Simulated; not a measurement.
# P2La2Br2, a composed functional: a self-consistent calculation at fixed positions

Program: an electronic-structure code (development build), plane waves with its own PAW datasets. The cell is a known structure type with other elements put in, at an estimated volume. It was generated, and needn't be a real material.

## Input

Lengths are in Å, energies in eV and positions fractional. Keys for the starting density, mixing and convergence are left out.

```yaml
crystal:
  lattice:
    - [4.336598, 0.0, 0.0]
    - [0.0, 4.336598, 0.0]
    - [0.0, 0.0, 7.707654]
  atoms:
    - { symbol: P, position: [0.0, 0.0, 0.0] }
    - { symbol: P, position: [0.5, 0.5, 0.0] }
    - { symbol: La, position: [0.5, 0.0, 0.1622] }
    - { symbol: La, position: [0.0, 0.5, 0.8378] }
    - { symbol: Br, position: [0.5, 0.0, 0.6349] }
    - { symbol: Br, position: [0.0, 0.5, 0.3651] }
kpoints:
  mp_grid: { grid: [3, 3, 1], shift: [0, 0, 0] }
magnetization:
  spin_polarized: false
scf:
  occupations: { method: fermi_dirac }
hamiltonian:
  pseudopotentials: { kind: paw }
  xc: { exchange: pbesol, correlation: pbesol, exx: { coeff: 0.288 } }
basis:
  ecutwfc: 420
```

## Result

The hybrid ran on the mesh above. Its free energy and density were then corrected to a 4×4×3 mesh, by adding the change that a PBEsol run showed between the two meshes.

- Free energy: -19391.5881 eV per cell, -3231.9314 eV per atom (its zero depends on the PAW datasets)
- Valence electrons: 46
- k-points at the start of the run: 3
- Spin: not polarised

Electrons near each atom are the smooth valence density's integral over a sphere (radii in Å: P 1.39, La 1.40, Br 1.40). The spheres may overlap, only waves up to 11 Å⁻¹ are summed, and the values aren't ionic charges.

| Atom | Electrons |
|---|---|
| P 1 | 5.07 |
| P 2 | 5.07 |
| La 3 | 8.60 |
| La 4 | 8.60 |
| Br 5 | 6.07 |
| Br 6 | 6.07 |

Long-wave Fourier components of the smooth valence density, as its integral over the cell times exp(-iG·r), in electrons:

| h k l | d, Å | Re | Im |
|---|---|---|---|
| 0 0 1 | 7.708 | 10.1 | 0.00 |
| 0 0 2 | 3.854 | -0.40 | 0.00 |
| 0 1 1 | 3.780 | 0.00 | -3.31 |
| 0 1 -1 | 3.780 | 0.00 | 3.31 |
| 1 0 1 | 3.780 | 0.00 | 3.31 |
| 1 0 -1 | 3.780 | 0.00 | -3.31 |
| 1 1 0 | 3.066 | -10.4 | 0.00 |
| 1 -1 0 | 3.066 | -10.4 | 0.00 |
| 0 1 2 | 2.881 | 0.00 | -12.0 |
| 0 1 -2 | 2.881 | 0.00 | 12.0 |
| 1 0 2 | 2.881 | 0.00 | 12.0 |
| 1 0 -2 | 2.881 | 0.00 | -12.0 |
| 1 1 1 | 2.849 | 2.79 | 0.00 |
| 1 1 -1 | 2.849 | 2.79 | 0.00 |

This state isn't known to be the ground state.
